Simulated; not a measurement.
# Se4In2Zn, PBE: a self-consistent calculation at fixed positions

Program: an electronic-structure code (development build), plane waves with its own PAW datasets. The cell is strained, with displaced atoms. It was generated, and needn't be a real material.

## Input

Lengths are in Å, energies in eV and positions fractional. Keys for the starting density, mixing and convergence are left out.

```yaml
crystal:
  lattice:
    - [-0.010234, 5.717924, -0.057638]
    - [5.703326, -0.010234, -0.015238]
    - [2.861782, 2.911473, -5.616532]
  atoms:
    - { symbol: Se, position: [0.367249, 0.38885, 0.723553] }
    - { symbol: Se, position: [0.604867, 0.064206, 0.275047] }
    - { symbol: Se, position: [0.915906, 0.871636, 0.725704] }
    - { symbol: Se, position: [0.133632, 0.654495, 0.248971] }
    - { symbol: In, position: [0.748664, 0.275221, 0.498845] }
    - { symbol: Zn, position: [0.998167, 0.994904, 0.012746] }
    - { symbol: In, position: [0.504416, 0.510132, 0.0028] }
kpoints:
  mp_grid: { grid: [4, 4, 3], shift: [0.0, 0.5, 0.5] }
magnetization:
  spin_polarized: false
scf:
  occupations: { method: fermi_dirac }
  lower_state_search: "off"
hamiltonian:
  pseudopotentials: { kind: paw }
  xc: pbe
basis:
  ecutwfc: 420
```

## Result

- Free energy: -36394.4927 eV per cell, -5199.2132 eV per atom (its zero depends on the PAW datasets)
- Energy extrapolated to zero smearing: -36394.4926 eV per cell
- Valence electrons: 102
- k-points at the start of the run: 24
- Spin: not polarised

Electrons near each atom are the smooth valence density's integral over a sphere (radii in Å: Se 1.40, In 1.40, Zn 1.40). The spheres may overlap, only waves up to 11 Å⁻¹ are summed, and the values aren't ionic charges.

| Atom | Electrons |
|---|---|
| Se 1 | 15.15 |
| Se 2 | 15.02 |
| Se 3 | 15.05 |
| Se 4 | 15.19 |
| In 5 | 11.65 |
| Zn 6 | 11.39 |
| In 7 | 11.51 |

Long-wave Fourier components of the smooth valence density, as the integral over the cell of the density times exp(-iG·r), in electrons:

| h k l | d, Å | Re | Im |
|---|---|---|---|
| 0 0 1 | 5.579 | 3.91 | -1.25 |
| 1 0 1 | 5.131 | 2.90 | -7.13 |
| 0 1 1 | 5.090 | 4.74 | 5.67 |
| 0 1 0 | 5.067 | 2.29 | -2.13 |
| 1 0 0 | 5.046 | 0.86 | 5.63 |
| 1 -1 0 | 4.045 | 9.55 | -1.62 |
| 1 1 1 | 4.030 | 8.55 | 0.82 |
| 1 1 2 | 3.296 | 28.7 | -48.3 |
| 1 -1 1 | 3.292 | 26.0 | 45.2 |
| 1 -1 -1 | 3.259 | 19.9 | -42.6 |
| 1 1 0 | 3.239 | 24.9 | 42.2 |
| 1 0 2 | 3.147 | -3.86 | 7.95 |
| 0 1 2 | 3.123 | -1.52 | -10.1 |
| 0 1 -1 | 3.108 | -3.29 | 14.2 |

This state isn't known to be the ground state.
